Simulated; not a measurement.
# AlO3, PBEsol: a self-consistent calculation at fixed positions

Program: an electronic-structure code (development build), plane waves with its own PAW datasets. The system is an isolated atom, molecule or cluster in a periodic box.

## Input

Lengths are in Å, energies in eV and positions fractional. Keys for the starting density, mixing and convergence are left out.

```yaml
crystal:
  lattice:
    - [13.619166, 0.0, 0.0]
    - [0.0, 13.619166, 0.0]
    - [0.0, 0.0, 13.619166]
  atoms:
    - { symbol: Al, position: [0.5, 0.5, 0.5] }
    - { symbol: O, position: [0.571333159, 0.428666841, 0.571333159] }
    - { symbol: O, position: [0.428666841, 0.571333159, 0.571333159] }
    - { symbol: O, position: [0.428666841, 0.428666841, 0.428666841] }
  symmetry: { detect: false, time_reversal: true }
kpoints:
  mp_grid: { grid: [1, 1, 1], shift: [0.0, 0.0, 0.0] }
magnetization:
  spin_polarized: false
scf:
  occupations: { method: fermi_dirac }
  lower_state_search: "off"
hamiltonian:
  pseudopotentials: { kind: paw }
  xc: pbesol
basis:
  ecutwfc: 420
```

## Result

- Free energy: -2197.5962 eV per cell, -549.3991 eV per atom (its zero depends on the PAW datasets)
- Energy extrapolated to zero smearing: -2197.4255 eV per cell
- Valence electrons: 21
- k-points at the start of the run: 1
- Spin: not polarised

Electrons near each atom are the smooth valence density's integral over a sphere (radii in Å: Al 1.40, O 0.95). The spheres may overlap, only waves up to 11 Å⁻¹ are summed, and the values aren't ionic charges.

| Atom | Electrons |
|---|---|
| Al 1 | 4.44 |
| O 2 | 5.40 |
| O 3 | 5.40 |
| O 4 | 5.40 |

Long-wave Fourier components of the smooth valence density, as its integral over the cell times exp(-iG·r), in electrons:

| h k l | d, Å | Re | Im |
|---|---|---|---|
| 0 0 1 | 13.619 | -18.7 | 2.74 |
| 0 1 0 | 13.619 | -18.7 | -2.74 |
| 1 0 0 | 13.619 | -18.7 | -2.74 |
| 0 1 1 | 9.630 | 15.4 | 0.00 |
| 0 1 -1 | 9.630 | 17.7 | 4.84 |
| 1 0 1 | 9.630 | 15.4 | 0.00 |
| 1 0 -1 | 9.630 | 17.7 | 4.84 |
| 1 1 0 | 9.630 | 17.7 | 4.84 |
| 1 -1 0 | 9.630 | 15.4 | 0.00 |
| 1 1 1 | 7.863 | -13.7 | -0.68 |
| 1 1 -1 | 7.863 | -17.8 | -7.88 |
| 1 -1 1 | 7.863 | -13.7 | 0.68 |
| 1 -1 -1 | 7.863 | -13.7 | -0.68 |
| 0 0 2 | 6.810 | 12.5 | -4.67 |

This state isn't known to be the ground state.
